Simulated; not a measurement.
# Se4Sb2Tl2, PBEsol: a self-consistent calculation at fixed positions

Program: an electronic-structure code (development build), plane waves with its own PAW datasets. The cell is strained, with displaced atoms. It was generated, and needn't be a real material.

## Input

Lengths are in Å, energies in eV and positions fractional. Keys for the starting density, mixing and convergence are left out.

```yaml
crystal:
  lattice:
    - [4.268836, -0.035732, 0.035932]
    - [-0.038467, 4.579489, 0.03999]
    - [0.103155, 0.106639, 11.779511]
  atoms:
    - { symbol: Se, position: [0.991778, 0.480519, 0.278614] }
    - { symbol: Se, position: [0.513, 0.509035, 0.764164] }
    - { symbol: Se, position: [0.967559, 0.491976, 0.730488] }
    - { symbol: Se, position: [0.537006, 0.501897, 0.229778] }
    - { symbol: Sb, position: [0.980956, 0.999203, 0.006663] }
    - { symbol: Sb, position: [0.462919, 0.973064, 0.502224] }
    - { symbol: Tl, position: [0.486546, 0.51582, 0.005826] }
    - { symbol: Tl, position: [0.991419, 0.486902, 0.49644] }
kpoints:
  mp_grid: { grid: [4, 4, 2], shift: [0.0, 0.5, 0.5] }
magnetization:
  spin_polarized: false
scf:
  occupations: { method: gaussian, width: 0.0107 }
  lower_state_search: "off"
hamiltonian:
  pseudopotentials: { kind: paw }
  xc: pbesol
basis:
  ecutwfc: 420
```

## Result

- Free energy: -57097.7200 eV per cell, -7137.2150 eV per atom (its zero depends on the PAW datasets)
- Energy extrapolated to zero smearing: -57097.7197 eV per cell
- Valence electrons: 120
- k-points at the start of the run: 16
- Spin: not polarised

Electrons near each atom are the smooth valence density's integral over a sphere (radii in Å: Se 1.40, Sb 1.40, Tl 1.40). The spheres may overlap, only waves up to 11 Å⁻¹ are summed, and the values aren't ionic charges.

| Atom | Electrons |
|---|---|
| Se 1 | 15.49 |
| Se 2 | 15.53 |
| Se 3 | 15.55 |
| Se 4 | 15.46 |
| Sb 5 | 12.93 |
| Sb 6 | 12.92 |
| Tl 7 | 11.33 |
| Tl 8 | 11.38 |

Long-wave Fourier components of the smooth valence density, as its integral over the cell times exp(-iG·r), in electrons:

| h k l | d, Å | Re | Im |
|---|---|---|---|
| 0 0 1 | 11.777 | -1.34 | -0.93 |
| 0 0 2 | 5.888 | -8.04 | -1.23 |
| 0 1 0 | 4.578 | -49.0 | 0.79 |
| 0 1 1 | 4.293 | -0.23 | 0.29 |
| 1 0 0 | 4.268 | 0.35 | 5.75 |
| 0 1 -1 | 4.242 | 2.73 | 0.31 |
| 1 0 1 | 4.035 | -2.86 | 1.65 |
| 1 0 -1 | 3.990 | -2.91 | 3.54 |
| 0 0 3 | 3.926 | 2.85 | -3.78 |
| 0 1 2 | 3.646 | 50.5 | 1.77 |
| 0 1 -2 | 3.583 | 49.3 | 4.31 |
| 1 0 2 | 3.485 | 1.51 | -5.29 |
| 1 0 -2 | 3.428 | -0.20 | -10.2 |
| 1 -1 0 | 3.149 | -0.28 | -1.68 |

This state isn't known to be the ground state.
